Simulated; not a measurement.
# SK2N2, PBE: a self-consistent calculation at fixed positions

Program: an electronic-structure code (development build), plane waves with its own PAW datasets. The cell is a known structure type with other elements put in, then strained and with its atoms displaced. It was generated, and needn't be a real material.

## Input

Lengths are in Å, energies in eV and positions fractional. Keys for the starting density, mixing and convergence are left out.

```yaml
crystal:
  lattice:
    - [0.157558, 4.347406, -0.020132]
    - [4.203283, 0.157558, -0.122614]
    - [2.374835, 2.284403, -6.654243]
  atoms:
    - { symbol: S, position: [0.994568, 0.006592, 0.007319] }
    - { symbol: K, position: [0.334071, 0.322328, 0.325355] }
    - { symbol: K, position: [0.651734, 0.662214, 0.675716] }
    - { symbol: "N", position: [0.739106, 0.244084, 0.511805] }
    - { symbol: "N", position: [0.273774, 0.737086, 0.499664] }
kpoints:
  mp_grid: { grid: [5, 5, 3], shift: [0.0, 0.0, 0.0] }
magnetization:
  spin_polarized: false
scf:
  occupations: { method: fermi_dirac }
  lower_state_search: "off"
hamiltonian:
  pseudopotentials: { kind: paw }
  xc: pbe
basis:
  ecutwfc: 420
```

## Result

- Free energy: -4735.4224 eV per cell, -947.0845 eV per atom (its zero depends on the PAW datasets)
- Energy extrapolated to zero smearing: -4735.2373 eV per cell
- Valence electrons: 34
- k-points at the start of the run: 38
- Spin: not polarised

Electrons near each atom are the smooth valence density's integral over a sphere (radii in Å: S 1.32, K 1.40, N 1.02). The spheres may overlap, only waves up to 11 Å⁻¹ are summed, and the values aren't ionic charges.

| Atom | Electrons |
|---|---|
| S 1 | 4.85 |
| K 2 | 8.02 |
| K 3 | 8.06 |
| N 4 | 4.29 |
| N 5 | 4.29 |

Long-wave Fourier components of the smooth valence density, as its integral over the cell times exp(-iG·r), in electrons:

| h k l | d, Å | Re | Im |
|---|---|---|---|
| 0 0 1 | 6.574 | -11.2 | 0.13 |
| 1 0 1 | 4.128 | -1.97 | -0.35 |
| 1 0 0 | 4.112 | -3.93 | -0.14 |
| 0 1 1 | 4.061 | -2.80 | -0.64 |
| 0 1 0 | 3.926 | -2.46 | -0.46 |
| 0 0 2 | 3.287 | 3.45 | -0.74 |
| 1 1 1 | 3.130 | 6.39 | 0.91 |
| 0 1 2 | 3.120 | 12.4 | 0.08 |
| 1 0 2 | 3.093 | 12.8 | 0.25 |
| 1 0 -1 | 3.074 | 13.9 | 0.70 |
| 0 1 -1 | 2.944 | 12.3 | 0.52 |
| 1 -1 0 | 2.909 | 5.79 | 0.77 |
| 1 1 2 | 2.881 | 4.40 | -0.93 |
| 1 1 0 | 2.775 | 3.76 | -0.32 |

This state isn't known to be the ground state.
